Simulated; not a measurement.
# Sn4LaNi4, r2SCAN: a self-consistent calculation at fixed positions

Program: an electronic-structure code (development build), plane waves with its own PAW datasets. The cell is a crystal's, with a point defect. It was generated, and needn't be a real material.

## Input

Lengths are in Å, energies in eV and positions fractional. Keys for the starting density, mixing and convergence are left out.

```yaml
crystal:
  lattice:
    - [-2.156975, 6.623996, 5.107449]
    - [4.596543, 0.054295, 0.052406]
    - [2.265564, 2.220418, -5.076221]
  atoms:
    - { symbol: Sn, position: [0.176337, 0.350049, 0.448732] }
    - { symbol: Sn, position: [0.681314, 0.37309, 0.939287] }
    - { symbol: Sn, position: [0.297482, 0.578945, 0.048572] }
    - { symbol: Sn, position: [0.809962, 0.57969, 0.578022] }
    - { symbol: La, position: [0.001867, 0.985056, 0.022909] }
    - { symbol: Ni, position: [0.350479, 0.278978, 0.835843] }
    - { symbol: Ni, position: [0.871028, 0.25001, 0.382614] }
    - { symbol: Ni, position: [0.113131, 0.756481, 0.572262] }
    - { symbol: Ni, position: [0.614905, 0.7776, 0.088979] }
kpoints:
  mp_grid: { grid: [3, 4, 4], shift: [0.5, 0.0, 0.5] }
magnetization:
  spin_polarized: false
scf:
  occupations: { method: gaussian, width: 0.0313 }
  lower_state_search: "off"
hamiltonian:
  pseudopotentials: { kind: paw }
  xc: r2scan
basis:
  ecutwfc: 500
```

## Result

- Free energy: -53799.4683 eV per cell, -5977.7187 eV per atom (its zero depends on the PAW datasets)
- Energy extrapolated to zero smearing: -53799.4663 eV per cell
- Valence electrons: 139
- k-points at the start of the run: 24
- Spin: not polarised

Electrons near each atom are the smooth valence density's integral over a sphere (radii in Å: Sn 1.40, La 1.40, Ni 1.38). The spheres may overlap, only waves up to 11 Å⁻¹ are summed, and the values aren't ionic charges.

| Atom | Electrons |
|---|---|
| Sn 1 | 12.65 |
| Sn 2 | 12.52 |
| Sn 3 | 12.42 |
| Sn 4 | 12.47 |
| La 5 | 8.15 |
| Ni 6 | 17.68 |
| Ni 7 | 17.63 |
| Ni 8 | 17.68 |
| Ni 9 | 17.44 |

Long-wave Fourier components of the smooth valence density, as its integral over the cell times exp(-iG·r), in electrons:

| h k l | d, Å | Re | Im |
|---|---|---|---|
| 1 0 0 | 8.135 | 12.4 | -1.55 |
| 0 0 1 | 5.379 | 3.49 | 3.03 |
| 1 0 -1 | 5.109 | -57.5 | 8.02 |
| 0 1 0 | 4.227 | -24.7 | -5.29 |
| 1 -1 -1 | 4.155 | -13.3 | 2.67 |
| 2 0 0 | 4.067 | -23.6 | -3.77 |
| 1 0 1 | 4.048 | -26.8 | -2.37 |
| 0 1 1 | 4.018 | 7.69 | -2.10 |
| 1 -1 0 | 3.974 | 7.16 | 3.76 |
| 2 0 -1 | 3.720 | 6.08 | 2.36 |
| 1 1 0 | 3.561 | 3.17 | 1.46 |
| 2 -1 -1 | 3.447 | 5.80 | -3.97 |
| 1 1 1 | 3.225 | -17.2 | -2.31 |
| 2 -1 0 | 3.148 | -15.4 | -17.2 |

This state isn't known to be the ground state.
